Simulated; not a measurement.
# Cl6Ti2, PBE with spin-orbit coupling: a self-consistent calculation at fixed positions

Program: an electronic-structure code (development build), plane waves with its own PAW datasets. The cell is strained, with displaced atoms. It was generated, and needn't be a real material.

## Input

Lengths are in Å, energies in eV and positions fractional. Keys for the starting density, mixing and convergence are left out.

```yaml
crystal:
  lattice:
    - [6.192, -0.011263, 0.007636]
    - [-3.091971, 1.830371, 5.952336]
    - [3.105754, -5.440455, -0.00811]
  atoms:
    - { symbol: Cl, position: [0.706269, 0.262536, 0.124219] }
    - { symbol: Cl, position: [0.062044, 0.239049, 0.423628] }
    - { symbol: Cl, position: [0.416885, 0.211489, 0.698132] }
    - { symbol: Cl, position: [0.256517, 0.727459, 0.925938] }
    - { symbol: Cl, position: [0.913648, 0.774901, 0.559732] }
    - { symbol: Cl, position: [0.558292, 0.748249, 0.267948] }
    - { symbol: Ti, position: [0.311379, 0.007262, 0.344667], spin: 1, spin_axis: [1.0, -0.00182, 0.00123] }
    - { symbol: Ti, position: [0.654642, 0.029602, 0.722803], spin: 1, spin_axis: [1.0, -0.00182, 0.00123] }
kpoints:
  mp_grid: { grid: [4, 3, 4], shift: [0.0, 0.0, 0.0] }
magnetization:
  noncollinear: true
  spin_orbit: true
scf:
  occupations: { method: fermi_dirac }
hamiltonian:
  pseudopotentials: { kind: paw_fr }
  xc: pbe
basis:
  ecutwfc: 420
```

## Result

- Free energy: -11488.6512 eV per cell, -1436.0814 eV per atom (its zero depends on the PAW datasets)
- Energy extrapolated to zero smearing: -11488.5678 eV per cell
- Valence electrons: 66
- k-points at the start of the run: 48
- Spin: spinor wavefunctions
- Total spin moment of the cell: about (2.0, 0.0, 0.0) μB

Electrons near each atom are the smooth valence density's integral over a sphere (radii in Å: Cl 1.28, Ti 1.40). The spheres may overlap, only waves up to 11 Å⁻¹ are summed, and the values aren't ionic charges. The spin moments are the program's own, under a smooth weight round each atom that overlaps its neighbours', so an atom can show some of a neighbour's spin and they needn't add up to the total.

| Atom | Electrons | Spin moment (x, y, z), μB |
|---|---|---|
| Cl 1 | 6.23 | 0.02, 0.00, 0.00 |
| Cl 2 | 6.20 | 0.01, 0.00, 0.00 |
| Cl 3 | 6.29 | 0.02, 0.00, 0.00 |
| Cl 4 | 6.17 | 0.00, 0.00, 0.00 |
| Cl 5 | 6.24 | 0.02, 0.00, 0.00 |
| Cl 6 | 6.16 | -0.01, 0.00, 0.00 |
| Ti 7 | 10.89 | 0.68, 0.00, 0.00 |
| Ti 8 | 10.69 | 0.89, 0.00, 0.00 |

Long-wave Fourier components of the smooth valence density, as its integral over the cell times exp(-iG·r), in electrons:

| h k l | d, Å | Re | Im |
|---|---|---|---|
| 0 1 0 | 5.952 | 21.4 | -2.09 |
| 0 0 1 | 5.193 | -10.6 | -0.76 |
| 1 -1 1 | 5.159 | -13.8 | 0.82 |
| 1 0 0 | 5.150 | -10.9 | -1.23 |
| 0 1 -1 | 4.651 | -10.2 | -0.26 |
| 1 0 1 | 4.613 | -11.1 | 0.98 |
| 1 -1 0 | 4.594 | -10.5 | -2.40 |
| 0 1 1 | 3.442 | -6.74 | 4.08 |
| 1 1 0 | 3.441 | -5.38 | 0.30 |
| 1 -2 1 | 3.438 | -5.95 | 1.06 |
| 1 -1 2 | 3.132 | 3.08 | -3.25 |
| 1 0 -1 | 3.122 | 2.77 | 3.16 |
| 2 -1 1 | 3.096 | 5.07 | 0.03 |
| 0 2 -1 | 2.991 | -6.75 | -2.24 |

This state isn't known to be the ground state.
